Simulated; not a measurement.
# Cu2As2O6, r2SCAN: a self-consistent calculation at fixed positions

Program: an electronic-structure code (development build), plane waves with its own PAW datasets. The cell is a known structure type with other elements put in, at an estimated volume. It was generated, and needn't be a real material.

## Input

Lengths are in Å, energies in eV and positions fractional. Keys for the starting density, mixing and convergence are left out.

```yaml
crystal:
  lattice:
    - [5.23596, 0.0, 0.0]
    - [-2.61798, 4.534477, 0.0]
    - [0.0, -3.022981, 5.633352]
  atoms:
    - { symbol: Cu, position: [0.0, 0.0, 0.0] }
    - { symbol: Cu, position: [0.5, 0.0, 0.5] }
    - { symbol: As, position: [0.25, 0.5, 0.75] }
    - { symbol: As, position: [0.75, 0.5, 0.25] }
    - { symbol: O, position: [0.5181, 0.5, 0.75] }
    - { symbol: O, position: [0.25, 0.7681, 0.75] }
    - { symbol: O, position: [0.9819, 0.2319, 0.75] }
    - { symbol: O, position: [0.4819, 0.5, 0.25] }
    - { symbol: O, position: [0.75, 0.2319, 0.25] }
    - { symbol: O, position: [0.0181, 0.7681, 0.25] }
kpoints:
  mp_grid: { grid: [4, 5, 3], shift: [0.0, 0.5, 0.5] }
magnetization:
  spin_polarized: false
scf:
  occupations: { method: gaussian, width: 0.1896 }
  lower_state_search: "off"
hamiltonian:
  pseudopotentials: { kind: paw }
  xc: r2scan
basis:
  ecutwfc: 500
```

## Result

- Free energy: -26381.5026 eV per cell, -2638.1503 eV per atom (its zero depends on the PAW datasets)
- Energy extrapolated to zero smearing: -26381.5000 eV per cell
- Valence electrons: 104
- k-points at the start of the run: 31
- Spin: not polarised

Electrons near each atom are the smooth valence density's integral over a sphere (radii in Å: Cu 1.40, As 1.40, O 0.95). The spheres may overlap, only waves up to 11 Å⁻¹ are summed, and the values aren't ionic charges.

| Atom | Electrons |
|---|---|
| Cu 1 | 18.03 |
| Cu 2 | 18.03 |
| As 3 | 20.28 |
| As 4 | 20.28 |
| O 5 | 6.27 |
| O 6 | 6.27 |
| O 7 | 6.27 |
| O 8 | 6.27 |
| O 9 | 6.27 |
| O 10 | 6.27 |

Long-wave Fourier components of the smooth valence density, as its integral over the cell times exp(-iG·r), in electrons:

| h k l | d, Å | Re | Im |
|---|---|---|---|
| 0 1 0 | 3.995 | 1.67 | 0.00 |
| 1 0 -1 | 3.995 | 1.67 | 0.00 |
| 1 -1 1 | 3.995 | 1.67 | 0.00 |
| 0 1 -2 | 3.091 | 56.8 | 0.00 |
| 1 0 1 | 3.091 | 56.8 | 0.00 |
| 1 -1 -1 | 3.091 | 56.8 | 0.00 |
| 0 0 2 | 2.817 | -16.9 | 0.00 |
| 1 1 -1 | 2.618 | 35.3 | 0.00 |
| 1 -2 1 | 2.618 | 35.3 | 0.00 |
| 2 -1 0 | 2.618 | 35.3 | 0.00 |
| 1 1 0 | 2.374 | 16.7 | 0.00 |
| 1 1 -2 | 2.374 | -16.7 | 0.00 |
| 1 -2 0 | 2.374 | -16.7 | 0.00 |
| 1 -2 2 | 2.374 | 16.7 | 0.00 |

This state isn't known to be the ground state.
